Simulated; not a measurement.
# SmO, PBE +U: a self-consistent calculation at fixed positions

Program: an electronic-structure code (development build), plane waves with its own PAW datasets. The cell is a known structure type with other elements put in, at an estimated volume. It was generated, and needn't be a real material.

## Input

Lengths are in Å, energies in eV and positions fractional. Keys for the starting density, mixing and convergence are left out.

```yaml
crystal:
  lattice:
    - [0.0, 2.50940363, 2.50940363]
    - [2.50940363, 0.0, 2.50940363]
    - [2.50940363, 2.50940363, 0.0]
  atoms:
    - { symbol: Sm, position: [0.0, 0.0, 0.0], spin: 5.0 }
    - { symbol: O, position: [0.5, 0.5, 0.5] }
kpoints:
  mp_grid: { grid: [6, 6, 6], shift: [0.0, 0.0, 0.0] }
magnetization:
  spin_polarized: true
scf:
  occupations: { method: gaussian, width: 0.0636 }
hamiltonian:
  pseudopotentials: { kind: paw }
  xc: pbe
  hubbard:
    sites: [{ species: Sm, l: f, u_eff: 5.04 }]
    projectors: all-electron-ortho-atomic
basis:
  ecutwfc: 420
```

## Result

- Free energy: -8814.3129 eV per cell, -4407.1564 eV per atom (its zero depends on the PAW datasets)
- Energy extrapolated to zero smearing: -8814.3127 eV per cell
- Valence electrons: 22
- k-points at the start of the run: 112 (the crystal's symmetry wasn't imposed)
- Spin: collinear
- Total spin moment of the cell: about 6.0 μB

Electrons near each atom are the smooth valence density's integral over a sphere (radii in Å: Sm 1.40, O 0.95). The spheres may overlap, only waves up to 11 Å⁻¹ are summed, and the values aren't ionic charges. The spin moments are the program's own, from other spheres that don't overlap.

| Atom | Electrons | Spin moment, μB |
|---|---|---|
| Sm 1 | 13.96 | 5.66 |
| O 2 | 5.66 | -0.09 |

Eigenvalues of the Hubbard occupation matrices (spin up; spin down):

- Sm 1 4f: 0.01 0.96 0.97 0.97 0.99 0.99 0.99; 0.00 0.00 0.00 0.00 0.01 0.01 0.01

Long-wave Fourier components of the smooth valence density, as its integral over the cell times exp(-iG·r), in electrons:

| h k l | d, Å | Re | Im |
|---|---|---|---|
| 0 0 1 | 2.898 | 4.14 | 0.00 |
| 0 1 0 | 2.898 | 4.15 | 0.00 |
| 1 0 0 | 2.898 | 4.15 | 0.00 |
| 1 1 1 | 2.898 | 4.15 | 0.00 |
| 0 1 1 | 2.509 | 11.3 | 0.00 |
| 1 0 1 | 2.509 | 11.3 | 0.00 |
| 1 1 0 | 2.509 | 11.3 | 0.00 |
| 0 1 -1 | 1.774 | 6.61 | 0.00 |
| 1 0 -1 | 1.774 | 6.61 | 0.00 |
| 1 1 2 | 1.774 | 6.61 | 0.00 |
| 1 2 1 | 1.774 | 6.58 | 0.00 |
| 1 -1 0 | 1.774 | 6.58 | 0.00 |
| 2 1 1 | 1.774 | 6.58 | 0.00 |
| 0 1 2 | 1.513 | 0.97 | 0.00 |

This state isn't known to be the ground state. An open f shell has many self-consistent states, and a run often ends in a higher one.
